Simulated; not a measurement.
# Mo2Co6, PBE: a self-consistent calculation at fixed positions

Program: an electronic-structure code (development build), plane waves with its own PAW datasets. The cell matches entry 2310283 of the Crystallography Open Database, at 0.979 times its volume per atom.

## Input

Lengths are in Å, energies in eV and positions fractional. Keys for the starting density, mixing and convergence are left out.

```yaml
crystal:
  lattice:
    - [5.087909, 0.0, 0.0]
    - [-2.543954, 4.406261, 0.0]
    - [0.0, 0.0, 4.083135]
  atoms:
    - { symbol: Mo, position: [0.3333, 0.6667, 0.25] }
    - { symbol: Mo, position: [0.6666, 0.3333, 0.75] }
    - { symbol: Co, position: [0.8373, 0.6746, 0.25] }
    - { symbol: Co, position: [0.1627, 0.8373, 0.75] }
    - { symbol: Co, position: [0.3254, 0.1627, 0.25] }
    - { symbol: Co, position: [0.1627, 0.3254, 0.75] }
    - { symbol: Co, position: [0.8373, 0.1627, 0.25] }
    - { symbol: Co, position: [0.6746, 0.8373, 0.75] }
kpoints:
  mp_grid: { grid: [4, 4, 5], shift: [0.0, 0.0, 0.0] }
magnetization:
  spin_polarized: false
scf:
  occupations: { method: fermi_dirac }
  lower_state_search: "off"
hamiltonian:
  pseudopotentials: { kind: paw }
  xc: pbe
basis:
  ecutwfc: 420
```

## Result

- Free energy: -40669.5524 eV per cell, -5083.6940 eV per atom (its zero depends on the PAW datasets)
- Energy extrapolated to zero smearing: -40669.4215 eV per cell
- Valence electrons: 130
- k-points at the start of the run: 21
- Spin: not polarised

Electrons near each atom are the smooth valence density's integral over a sphere (radii in Å: Mo 1.40, Co 1.39). The spheres may overlap, only waves up to 11 Å⁻¹ are summed, and the values aren't ionic charges.

| Atom | Electrons |
|---|---|
| Mo 1 | 13.05 |
| Mo 2 | 13.05 |
| Co 3 | 17.26 |
| Co 4 | 17.25 |
| Co 5 | 17.25 |
| Co 6 | 17.26 |
| Co 7 | 17.25 |
| Co 8 | 17.25 |

Long-wave Fourier components of the smooth valence density, as its integral over the cell times exp(-iG·r), in electrons:

| h k l | d, Å | Re | Im |
|---|---|---|---|
| 0 1 0 | 4.406 | 6.77 | 0.00 |
| 1 0 0 | 4.406 | 6.77 | 0.00 |
| 1 -1 0 | 4.406 | 6.77 | 0.00 |
| 0 1 1 | 2.995 | -7.31 | 0.00 |
| 0 1 -1 | 2.995 | 7.31 | 0.00 |
| 1 0 1 | 2.995 | 7.32 | 0.00 |
| 1 0 -1 | 2.995 | -7.32 | 0.00 |
| 1 -1 1 | 2.995 | -7.32 | 0.00 |
| 1 -1 -1 | 2.995 | 7.32 | 0.00 |
| 1 -2 0 | 2.544 | -10.1 | 0.00 |
| 1 1 0 | 2.544 | -10.1 | 0.00 |
| 2 -1 0 | 2.544 | -10.1 | 0.01 |
| 0 2 0 | 2.203 | -36.0 | 0.00 |
| 2 0 0 | 2.203 | -36.0 | 0.00 |

This state isn't known to be the ground state.
